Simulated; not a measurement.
# Pb2Tl4Tb2S8, PBE: a self-consistent calculation at fixed positions

Program: an electronic-structure code (development build), plane waves with its own PAW datasets. The cell is a known structure type with other elements put in, then strained and with its atoms displaced. It was generated, and needn't be a real material.

## Input

Lengths are in Å, energies in eV and positions fractional. Keys for the starting density, mixing and convergence are left out.

```yaml
crystal:
  lattice:
    - [0.329788, 8.411191, 0.31387]
    - [7.797531, -3.89534, -0.109031]
    - [2.235956, -0.155121, -6.268959]
  atoms:
    - { symbol: Pb, position: [0.624623, 0.999465, 0.748263] }
    - { symbol: Pb, position: [0.3789, 0.989679, 0.25227] }
    - { symbol: Tl, position: [0.625848, 0.502798, 0.773807] }
    - { symbol: Tl, position: [0.107776, 0.497804, 0.733637] }
    - { symbol: Tl, position: [0.374088, 0.490873, 0.229985] }
    - { symbol: Tl, position: [0.875138, 0.499208, 0.261326] }
    - { symbol: Tb, position: [0.127327, 0.009186, 0.749483] }
    - { symbol: Tb, position: [0.876194, 0.008396, 0.256383] }
    - { symbol: S, position: [0.204272, 0.18893, 0.006893] }
    - { symbol: S, position: [0.010601, 0.812831, 0.503417] }
    - { symbol: S, position: [0.798015, 0.809965, 0.004726] }
    - { symbol: S, position: [0.992287, 0.187072, 0.497591] }
    - { symbol: S, position: [0.441888, 0.205823, 0.52812] }
    - { symbol: S, position: [0.223467, 0.776803, 0.964645] }
    - { symbol: S, position: [0.553236, 0.782415, 0.46717] }
    - { symbol: S, position: [0.778687, 0.224418, 0.025938] }
kpoints:
  mp_grid: { grid: [3, 3, 3], shift: [0.0, 0.0, 0.0] }
magnetization:
  spin_polarized: false
scf:
  occupations: { method: fermi_dirac }
  lower_state_search: "off"
hamiltonian:
  pseudopotentials: { kind: paw }
  xc: pbe
basis:
  ecutwfc: 420
```

## Result

- Free energy: -96695.4686 eV per cell, -6043.4668 eV per atom (its zero depends on the PAW datasets)
- Energy extrapolated to zero smearing: -96694.7279 eV per cell
- Valence electrons: 166
- k-points at the start of the run: 14
- Spin: not polarised

Electrons near each atom are the smooth valence density's integral over a sphere (radii in Å: Pb 1.40, Tl 1.40, Tb 1.40, S 1.32). The spheres may overlap, only waves up to 11 Å⁻¹ are summed, and the values aren't ionic charges.

| Atom | Electrons |
|---|---|
| Pb 1 | 11.86 |
| Pb 2 | 11.86 |
| Tl 3 | 11.15 |
| Tl 4 | 11.16 |
| Tl 5 | 11.15 |
| Tl 6 | 11.15 |
| Tb 7 | 17.11 |
| Tb 8 | 17.12 |
| S 9 | 5.30 |
| S 10 | 5.31 |
| S 11 | 5.28 |
| S 12 | 5.40 |
| S 13 | 5.27 |
| S 14 | 5.27 |
| S 15 | 5.26 |
| S 16 | 5.31 |

Long-wave Fourier components of the smooth valence density, as its integral over the cell times exp(-iG·r), in electrons:

| h k l | d, Å | Re | Im |
|---|---|---|---|
| 1 0 0 | 7.637 | 13.1 | 0.54 |
| 0 1 0 | 7.488 | 25.4 | -1.61 |
| 1 -1 0 | 7.020 | 11.0 | 0.65 |
| 0 0 1 | 6.269 | 0.09 | -0.24 |
| 0 1 1 | 5.867 | -3.10 | -0.06 |
| 1 -1 -1 | 5.289 | -10.4 | -0.87 |
| 1 0 1 | 5.106 | 8.41 | 0.93 |
| 1 0 -1 | 4.621 | -8.24 | -0.56 |
| 1 1 0 | 4.487 | 6.12 | -2.68 |
| 1 -1 1 | 4.236 | 9.26 | -0.52 |
| 1 1 1 | 4.202 | 11.2 | -2.06 |
| 2 -1 0 | 4.187 | -5.00 | -0.24 |
| 0 1 -1 | 4.170 | -2.34 | -0.13 |
| 1 -2 0 | 4.113 | 6.90 | 3.67 |

This state isn't known to be the ground state.
